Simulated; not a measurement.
# TbBi2ClO4, PBE: a self-consistent calculation at fixed positions

Program: an electronic-structure code (development build), plane waves with its own PAW datasets. The cell is disordered. It was generated, and needn't be a real material.

## Input

Lengths are in Å, energies in eV and positions fractional. Keys for the starting density, mixing and convergence are left out.

```yaml
crystal:
  lattice:
    - [4.982483, 1.515609, 0.244741]
    - [0.821163, 5.435275, -0.356683]
    - [-0.140503, 0.421496, 5.582266]
  atoms:
    - { symbol: Tb, position: [0.719939, 0.299115, 0.713625] }
    - { symbol: Bi, position: [0.648522, 0.831809, 0.374828] }
    - { symbol: Bi, position: [0.113183, 0.292057, 0.203753] }
    - { symbol: Cl, position: [0.197617, 0.711694, 0.475425] }
    - { symbol: O, position: [0.898612, 0.711646, 0.763039] }
    - { symbol: O, position: [0.298914, 0.114076, 0.790416] }
    - { symbol: O, position: [0.49853, 0.789518, 0.966379] }
    - { symbol: O, position: [0.520749, 0.444239, 0.19215] }
kpoints:
  mp_grid: { grid: [4, 4, 3], shift: [0.5, 0.5, 0.0] }
magnetization:
  spin_polarized: false
scf:
  occupations: { method: fermi_dirac }
  lower_state_search: "off"
hamiltonian:
  pseudopotentials: { kind: paw }
  xc: pbe
basis:
  ecutwfc: 420
```

## Result

- Free energy: -38073.0824 eV per cell, -4759.1353 eV per atom (its zero depends on the PAW datasets)
- Energy extrapolated to zero smearing: -38072.5998 eV per cell
- Valence electrons: 80
- k-points at the start of the run: 24
- Spin: not polarised

Electrons near each atom are the smooth valence density's integral over a sphere (radii in Å: Tb 1.40, Bi 1.40, Cl 1.28, O 0.95). The spheres may overlap, only waves up to 11 Å⁻¹ are summed, and the values aren't ionic charges.

| Atom | Electrons |
|---|---|
| Tb 1 | 16.67 |
| Bi 2 | 12.74 |
| Bi 3 | 12.65 |
| Cl 4 | 6.24 |
| O 5 | 5.37 |
| O 6 | 5.38 |
| O 7 | 5.31 |
| O 8 | 5.41 |

Long-wave Fourier components of the smooth valence density, as its integral over the cell times exp(-iG·r), in electrons:

| h k l | d, Å | Re | Im |
|---|---|---|---|
| 0 0 1 | 5.594 | -5.01 | 1.48 |
| 0 1 0 | 4.982 | -4.33 | -5.27 |
| 1 0 0 | 4.711 | -7.28 | 10.1 |
| 1 1 0 | 4.517 | -5.54 | -9.73 |
| 0 1 -1 | 3.748 | -7.64 | -8.51 |
| 0 1 1 | 3.694 | 4.08 | -3.73 |
| 1 0 1 | 3.689 | -13.0 | -6.17 |
| 1 1 1 | 3.570 | -5.47 | 6.31 |
| 1 0 -1 | 3.523 | 9.85 | -7.30 |
| 1 1 -1 | 3.461 | -0.34 | -20.0 |
| 1 -1 0 | 2.867 | -0.88 | 1.89 |
| 0 0 2 | 2.797 | -20.3 | 1.08 |
| 1 2 0 | 2.737 | -17.4 | -14.7 |
| 2 1 0 | 2.601 | -8.59 | 11.9 |

This state isn't known to be the ground state.
